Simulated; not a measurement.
# S4Br4Sb4, a composed functional: a self-consistent calculation at fixed positions

Program: an electronic-structure code (development build), plane waves with its own PAW datasets. The cell is a known structure type with other elements put in, at an estimated volume, with no exact symmetry. It was generated, and needn't be a real material.

## Input

Lengths are in Å, energies in eV and positions fractional. Keys for the starting density, mixing and convergence are left out.

```yaml
crystal:
  lattice:
    - [8.23180434, 0.00040061, -0.00046407]
    - [0.00047399, 9.72955769, -0.00193562]
    - [-0.00022311, -0.00078833, 3.96401441]
  atoms:
    - { symbol: S, position: [0.832686, 0.101602, 0.282497] }
    - { symbol: S, position: [0.18145, 0.938672, 0.754777] }
    - { symbol: S, position: [0.331173, 0.412249, 0.235808] }
    - { symbol: S, position: [0.685076, 0.594048, 0.726006] }
    - { symbol: Br, position: [0.501344, 0.839215, 0.211047] }
    - { symbol: Br, position: [0.484066, 0.176186, 0.722839] }
    - { symbol: Br, position: [0.02571, 0.643826, 0.288597] }
    - { symbol: Br, position: [0.992782, 0.346003, 0.731173] }
    - { symbol: Sb, position: [0.106626, 0.134278, 0.290488] }
    - { symbol: Sb, position: [0.861623, 0.843414, 0.778479] }
    - { symbol: Sb, position: [0.632592, 0.325699, 0.279454] }
    - { symbol: Sb, position: [0.383722, 0.666175, 0.768024] }
kpoints:
  mp_grid: { grid: [3, 2, 5], shift: [0.0, 0.5, 0.0] }
magnetization:
  spin_polarized: false
scf:
  occupations: { method: fermi_dirac }
  lower_state_search: "off"
hamiltonian:
  pseudopotentials: { kind: paw }
  xc: { exchange: { rpw86: 0.23, rpbe: 0.77 }, correlation: pbe }
basis:
  ecutwfc: 420
```

## Result

- Free energy: -40828.1174 eV per cell, -3402.3431 eV per atom (its zero depends on the PAW datasets)
- Energy extrapolated to zero smearing: -40828.1068 eV per cell
- Valence electrons: 112
- k-points at the start of the run: 15
- Spin: not polarised

Electrons near each atom are the smooth valence density's integral over a sphere (radii in Å: S 1.32, Br 1.40, Sb 1.40). The spheres may overlap, only waves up to 11 Å⁻¹ are summed, and the values aren't ionic charges.

| Atom | Electrons |
|---|---|
| S 1 | 5.39 |
| S 2 | 5.18 |
| S 3 | 5.12 |
| S 4 | 5.18 |
| Br 5 | 6.10 |
| Br 6 | 6.09 |
| Br 7 | 5.95 |
| Br 8 | 6.03 |
| Sb 9 | 12.98 |
| Sb 10 | 12.66 |
| Sb 11 | 12.82 |
| Sb 12 | 12.80 |

Long-wave Fourier components of the smooth valence density, as its integral over the cell times exp(-iG·r), in electrons:

| h k l | d, Å | Re | Im |
|---|---|---|---|
| 0 1 0 | 9.730 | 2.42 | -0.76 |
| 1 0 0 | 8.232 | 0.34 | 1.62 |
| 1 1 0 | 6.285 | 16.9 | -2.38 |
| 1 -1 0 | 6.284 | 13.9 | 1.28 |
| 0 2 0 | 4.865 | -18.3 | -2.48 |
| 1 2 0 | 4.188 | -9.41 | -7.37 |
| 1 -2 0 | 4.188 | 22.8 | -2.37 |
| 2 0 0 | 4.116 | 8.56 | 0.78 |
| 0 0 1 | 3.964 | -3.61 | 0.45 |
| 2 1 0 | 3.791 | -26.0 | -3.08 |
| 2 -1 0 | 3.791 | 25.5 | 0.82 |
| 0 1 -1 | 3.671 | 27.7 | 8.10 |
| 0 1 1 | 3.671 | -27.1 | 5.99 |
| 1 0 -1 | 3.572 | -2.26 | 1.45 |

This state isn't known to be the ground state.
